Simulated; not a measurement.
# Rb2Na2S2O8, PBE: a self-consistent calculation at fixed positions

Program: an electronic-structure code (development build), plane waves with its own PAW datasets. The cell is a known structure type with other elements put in, at an estimated volume. It was generated, and needn't be a real material.

## Input

Lengths are in Å, energies in eV and positions fractional. Keys for the starting density, mixing and convergence are left out.

```yaml
crystal:
  lattice:
    - [5.671312, 0.0, 0.0]
    - [-2.835656, 4.911502, 0.0]
    - [0.0, 0.0, 7.259837]
  atoms:
    - { symbol: Rb, position: [0.0, 0.0, 0.0] }
    - { symbol: Na, position: [0.0, 0.0, 0.504] }
    - { symbol: Na, position: [0.66667, 0.33333, 0.689] }
    - { symbol: Rb, position: [0.33333, 0.66667, 0.309] }
    - { symbol: S, position: [0.66667, 0.33333, 0.234] }
    - { symbol: S, position: [0.33333, 0.66667, 0.764] }
    - { symbol: O, position: [0.66667, 0.33333, 0.026] }
    - { symbol: O, position: [0.33333, 0.66667, 0.955] }
    - { symbol: O, position: [0.187, 0.813, 0.71] }
    - { symbol: O, position: [0.187, 0.374, 0.71] }
    - { symbol: O, position: [0.626, 0.813, 0.71] }
    - { symbol: O, position: [0.803, 0.197, 0.314] }
    - { symbol: O, position: [0.803, 0.606, 0.314] }
    - { symbol: O, position: [0.394, 0.197, 0.314] }
kpoints:
  mp_grid: { grid: [4, 4, 3], shift: [0.0, 0.0, 0.0] }
magnetization:
  spin_polarized: false
scf:
  occupations: { method: tetrahedron }
  lower_state_search: "off"
hamiltonian:
  pseudopotentials: { kind: paw }
  xc: pbe
basis:
  ecutwfc: 420
```

## Result

- Free energy: -15855.4232 eV per cell, -1132.5302 eV per atom (its zero depends on the PAW datasets)
- Valence electrons: 96
- k-points at the start of the run: 9
- Spin: not polarised

Electrons near each atom are the smooth valence density's integral over a sphere (radii in Å: Rb 1.40, Na 1.40, S 1.32, O 0.95). The spheres may overlap, only waves up to 11 Å⁻¹ are summed, and the values aren't ionic charges.

| Atom | Electrons |
|---|---|
| Rb 1 | 7.49 |
| Na 2 | 8.36 |
| Na 3 | 8.14 |
| Rb 4 | 7.53 |
| S 5 | 10.38 |
| S 6 | 10.57 |
| O 7 | 5.87 |
| O 8 | 6.11 |
| O 9 | 5.94 |
| O 10 | 5.94 |
| O 11 | 5.94 |
| O 12 | 6.00 |
| O 13 | 6.00 |
| O 14 | 6.00 |

Long-wave Fourier components of the smooth valence density, as its integral over the cell times exp(-iG·r), in electrons:

| h k l | d, Å | Re | Im |
|---|---|---|---|
| 0 0 1 | 7.260 | -5.41 | 2.27 |
| 0 1 0 | 4.912 | -2.69 | -1.79 |
| 1 0 0 | 4.912 | -2.69 | 1.79 |
| 1 -1 0 | 4.912 | -2.69 | -1.79 |
| 0 1 1 | 4.068 | -13.7 | 1.69 |
| 0 1 -1 | 4.068 | 4.64 | 1.47 |
| 1 0 1 | 4.068 | 4.64 | -1.47 |
| 1 0 -1 | 4.068 | -13.7 | -1.69 |
| 1 -1 1 | 4.068 | -13.7 | 1.69 |
| 1 -1 -1 | 4.068 | 4.64 | 1.47 |
| 0 0 2 | 3.630 | -17.0 | 2.88 |
| 0 1 2 | 2.919 | 8.87 | 0.18 |
| 0 1 -2 | 2.919 | 16.5 | 1.17 |
| 1 0 2 | 2.919 | 16.5 | -1.17 |

This state isn't known to be the ground state.
